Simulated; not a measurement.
# Rh6P6Ca3, r2SCAN: a self-consistent calculation at fixed positions

Program: an electronic-structure code (development build), plane waves with its own PAW datasets. The cell is a known structure type with other elements put in, at an estimated volume. It was generated, and needn't be a real material.

## Input

Lengths are in Å, energies in eV and positions fractional. Keys for the starting density, mixing and convergence are left out.

```yaml
crystal:
  lattice:
    - [6.663949, 0.0, 0.0]
    - [-3.331975, 5.771151, 0.0]
    - [0.0, 0.0, 7.088385]
  atoms:
    - { symbol: Rh, position: [0.135, 0.0, 0.1667] }
    - { symbol: Rh, position: [0.0, 0.135, 0.83337] }
    - { symbol: Rh, position: [0.865, 0.865, 0.50003] }
    - { symbol: Rh, position: [0.5198, 0.0, 0.6667] }
    - { symbol: Rh, position: [0.0, 0.5198, 0.33337] }
    - { symbol: Rh, position: [0.4802, 0.4802, 3.0e-05] }
    - { symbol: P, position: [0.2279, 0.8875, 0.4581] }
    - { symbol: P, position: [0.1125, 0.3404, 0.12477] }
    - { symbol: P, position: [0.6596, 0.7721, 0.79143] }
    - { symbol: P, position: [0.8875, 0.2279, 0.5419] }
    - { symbol: P, position: [0.3404, 0.1125, 0.87523] }
    - { symbol: P, position: [0.7721, 0.6596, 0.20857] }
    - { symbol: Ca, position: [0.6034, 0.0, 0.1667] }
    - { symbol: Ca, position: [0.0, 0.6034, 0.83337] }
    - { symbol: Ca, position: [0.3966, 0.3966, 0.50003] }
kpoints:
  mp_grid: { grid: [3, 3, 3], shift: [0.0, 0.0, 0.5] }
magnetization:
  spin_polarized: false
scf:
  occupations: { method: fermi_dirac }
  lower_state_search: "off"
hamiltonian:
  pseudopotentials: { kind: paw }
  xc: r2scan
basis:
  ecutwfc: 500
```

## Result

- Free energy: -48528.0264 eV per cell, -3235.2018 eV per atom (its zero depends on the PAW datasets)
- Energy extrapolated to zero smearing: -48527.9930 eV per cell
- Valence electrons: 162
- k-points at the start of the run: 8
- Spin: not polarised

Electrons near each atom are the smooth valence density's integral over a sphere (radii in Å: Rh 1.40, P 1.39, Ca 1.40). The spheres may overlap, only waves up to 11 Å⁻¹ are summed, and the values aren't ionic charges.

| Atom | Electrons |
|---|---|
| Rh 1 | 16.55 |
| Rh 2 | 16.54 |
| Rh 3 | 16.55 |
| Rh 4 | 16.69 |
| Rh 5 | 16.69 |
| Rh 6 | 16.69 |
| P 7 | 5.04 |
| P 8 | 5.05 |
| P 9 | 5.04 |
| P 10 | 5.04 |
| P 11 | 5.05 |
| P 12 | 5.04 |
| Ca 13 | 8.40 |
| Ca 14 | 8.40 |
| Ca 15 | 8.40 |

Long-wave Fourier components of the smooth valence density, as the integral over the cell of the density times exp(-iG·r), in electrons:

| h k l | d, Å | Re | Im |
|---|---|---|---|
| 1 -1 0 | 5.771 | 17.8 | 0.00 |
| 0 1 0 | 5.771 | 17.8 | 0.00 |
| 1 0 0 | 5.771 | 17.8 | 0.00 |
| 1 -1 1 | 4.475 | 0.70 | 0.00 |
| 1 -1 -1 | 4.475 | 28.5 | 0.00 |
| 0 1 1 | 4.475 | -0.35 | 0.61 |
| 0 1 -1 | 4.475 | -14.3 | -24.7 |
| 1 0 1 | 4.475 | -14.3 | -24.7 |
| 1 0 -1 | 4.475 | -0.35 | 0.61 |
| 1 -2 0 | 3.332 | -10.6 | 6.91 |
| 1 1 0 | 3.332 | -10.6 | 6.91 |
| 2 -1 0 | 3.332 | -10.6 | -6.91 |
| 0 1 2 | 3.020 | -14.6 | -25.2 |
| 0 1 -2 | 3.020 | -16.6 | 28.7 |

This state isn't known to be the ground state.
